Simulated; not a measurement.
# F14I2, PBE: a self-consistent calculation at fixed positions

Program: an electronic-structure code (development build), plane waves with its own PAW datasets. The cell is strained, with displaced atoms. It was generated, and needn't be a real material.

## Input

Lengths are in Å, energies in eV and positions fractional. Keys for the starting density, mixing and convergence are left out.

```yaml
crystal:
  lattice:
    - [-8.9923, 0.080508, 0.076065]
    - [0.014134, -4.394603, 3.150642]
    - [-0.067571, 4.349126, 3.084944]
  atoms:
    - { symbol: F, position: [0.93378, 0.165527, 0.337114] }
    - { symbol: F, position: [0.067607, 0.34168, 0.1692] }
    - { symbol: F, position: [0.569331, 0.668801, 0.840273] }
    - { symbol: F, position: [0.427865, 0.835221, 0.666388] }
    - { symbol: I, position: [0.002192, 0.997995, 0.995567] }
    - { symbol: I, position: [0.501165, 0.500454, 0.491792] }
    - { symbol: F, position: [0.165868, 0.917054, 0.157916] }
    - { symbol: F, position: [0.837042, 0.158586, 0.915782] }
    - { symbol: F, position: [0.33741, 0.420617, 0.658805] }
    - { symbol: F, position: [0.669594, 0.664073, 0.413833] }
    - { symbol: F, position: [0.001928, 0.290444, 0.291674] }
    - { symbol: F, position: [0.499275, 0.804052, 0.804441] }
    - { symbol: F, position: [0.880788, 0.938758, 0.262521] }
    - { symbol: F, position: [0.118623, 0.265597, 0.945399] }
    - { symbol: F, position: [0.616082, 0.444326, 0.770819] }
    - { symbol: F, position: [0.382575, 0.763289, 0.436082] }
kpoints:
  mp_grid: { grid: [2, 4, 4], shift: [0.5, 0.0, 0.0] }
magnetization:
  spin_polarized: false
scf:
  occupations: { method: fermi_dirac }
  lower_state_search: "off"
hamiltonian:
  pseudopotentials: { kind: paw }
  xc: pbe
basis:
  ecutwfc: 420
```

## Result

- Free energy: -26191.7523 eV per cell, -1636.9845 eV per atom (its zero depends on the PAW datasets)
- Energy extrapolated to zero smearing: -26191.6681 eV per cell
- Valence electrons: 132
- k-points at the start of the run: 16
- Spin: not polarised

Electrons near each atom are the smooth valence density's integral over a sphere (radii in Å: F 0.96, I 1.40). The spheres may overlap, only waves up to 11 Å⁻¹ are summed, and the values aren't ionic charges.

| Atom | Electrons |
|---|---|
| F 1 | 9.39 |
| F 2 | 9.65 |
| F 3 | 9.17 |
| F 4 | 9.07 |
| I 5 | 17.33 |
| I 6 | 17.05 |
| F 7 | 6.80 |
| F 8 | 6.79 |
| F 9 | 6.81 |
| F 10 | 6.79 |
| F 11 | 10.75 |
| F 12 | 9.93 |
| F 13 | 7.39 |
| F 14 | 7.56 |
| F 15 | 7.45 |
| F 16 | 7.42 |

Long-wave Fourier components of the smooth valence density, as its integral over the cell times exp(-iG·r), in electrons:

| h k l | d, Å | Re | Im |
|---|---|---|---|
| 1 0 0 | 8.990 | 0.08 | -0.28 |
| 0 1 0 | 5.112 | 0.38 | 0.75 |
| 0 0 1 | 5.040 | 1.07 | -0.98 |
| 2 0 0 | 4.495 | 43.3 | -0.18 |
| 1 1 0 | 4.450 | 38.2 | -38.0 |
| 1 0 1 | 4.443 | 38.0 | -37.1 |
| 1 -1 0 | 4.438 | 38.7 | 37.8 |
| 0 1 -1 | 4.371 | 38.5 | -0.86 |
| 1 0 -1 | 4.351 | 37.7 | 36.7 |
| 1 -1 1 | 3.960 | 2.34 | -0.84 |
| 1 1 -1 | 3.903 | -1.79 | -0.74 |
| 2 0 1 | 3.397 | 2.13 | -17.5 |
| 2 1 0 | 3.381 | -2.05 | 15.8 |
| 2 -1 0 | 3.370 | 2.31 | 17.3 |

This state isn't known to be the ground state.
